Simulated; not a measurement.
# Sn3Ho, PBE +U: a self-consistent calculation at fixed positions

Program: an electronic-structure code (development build), plane waves with its own PAW datasets. The cell is a known structure type with other elements put in, then strained and with its atoms displaced. It was generated, and needn't be a real material.

## Input

Lengths are in Å, energies in eV and positions fractional. Keys for the starting density, mixing and convergence are left out.

```yaml
crystal:
  lattice:
    - [4.61577, -0.015743, -0.015653]
    - [-0.015743, 4.613886, 0.011534]
    - [-0.015653, 0.011534, 4.611872]
  atoms:
    - { symbol: Sn, position: [0.92935, 0.525735, 0.486859] }
    - { symbol: Sn, position: [0.51934, 0.987344, 0.503406] }
    - { symbol: Sn, position: [0.50876, 0.532226, 0.03057] }
    - { symbol: Ho, position: [0.0032, 0.025507, 0.01367], spin: 4.0 }
kpoints:
  mp_grid: { grid: [4, 4, 4], shift: [0.0, 0.5, 0.5] }
magnetization:
  spin_polarized: true
scf:
  occupations: { method: methfessel_paxton, width: 0.0148 }
hamiltonian:
  pseudopotentials: { kind: paw }
  xc: pbe
  hubbard:
    projectors: all-electron-ortho-atomic
    sites: [{ species: Ho, l: f, u_eff: 2.23 }]
basis:
  ecutwfc: 420
```

## Result

- Free energy: -29392.8924 eV per cell, -7348.2231 eV per atom (its zero depends on the PAW datasets)
- Energy extrapolated to zero smearing: -29392.8924 eV per cell
- Valence electrons: 63
- k-points at the start of the run: 32
- Spin: collinear
- Total spin moment of the cell: about 3.3 μB

Electrons near each atom are the smooth valence density's integral over a sphere (radii in Å: Sn 1.40, Ho 1.40). The spheres may overlap, only waves up to 11 Å⁻¹ are summed, and the values aren't ionic charges. The spin moments are the program's own, from other spheres that don't overlap.

| Atom | Electrons | Spin moment, μB |
|---|---|---|
| Sn 1 | 12.35 | -0.01 |
| Sn 2 | 12.32 | -0.02 |
| Sn 3 | 12.32 | -0.01 |
| Ho 4 | 18.96 | 3.40 |

Eigenvalues of the Hubbard occupation matrices (spin up; spin down):

- Ho 4 4f: 0.99 1.00 1.00 1.00 1.00 1.00 1.00; 0.00 0.00 0.01 0.64 0.98 0.99 0.99

Long-wave Fourier components of the smooth valence density, as its integral over the cell times exp(-iG·r), in electrons:

| h k l | d, Å | Re | Im |
|---|---|---|---|
| 1 0 0 | 4.616 | 5.18 | 6.18 |
| 0 1 0 | 4.614 | 6.23 | 2.06 |
| 0 0 1 | 4.612 | 5.91 | -4.18 |
| 1 -1 0 | 3.274 | 7.00 | 0.05 |
| 1 0 -1 | 3.273 | 6.08 | -4.21 |
| 0 1 1 | 3.270 | 5.76 | -1.33 |
| 0 1 -1 | 3.254 | 5.26 | -3.94 |
| 1 1 0 | 3.252 | 5.33 | -6.81 |
| 1 0 1 | 3.251 | 6.76 | -5.00 |
| 1 -1 -1 | 2.680 | 32.6 | 7.60 |
| 1 -1 1 | 2.659 | 32.3 | 3.36 |
| 1 1 -1 | 2.659 | 34.0 | -0.34 |
| 1 1 1 | 2.656 | 32.5 | -4.27 |
| 2 0 0 | 2.308 | 27.1 | 2.28 |

This state isn't known to be the ground state. An open f shell has many self-consistent states, and a run often ends in a higher one.
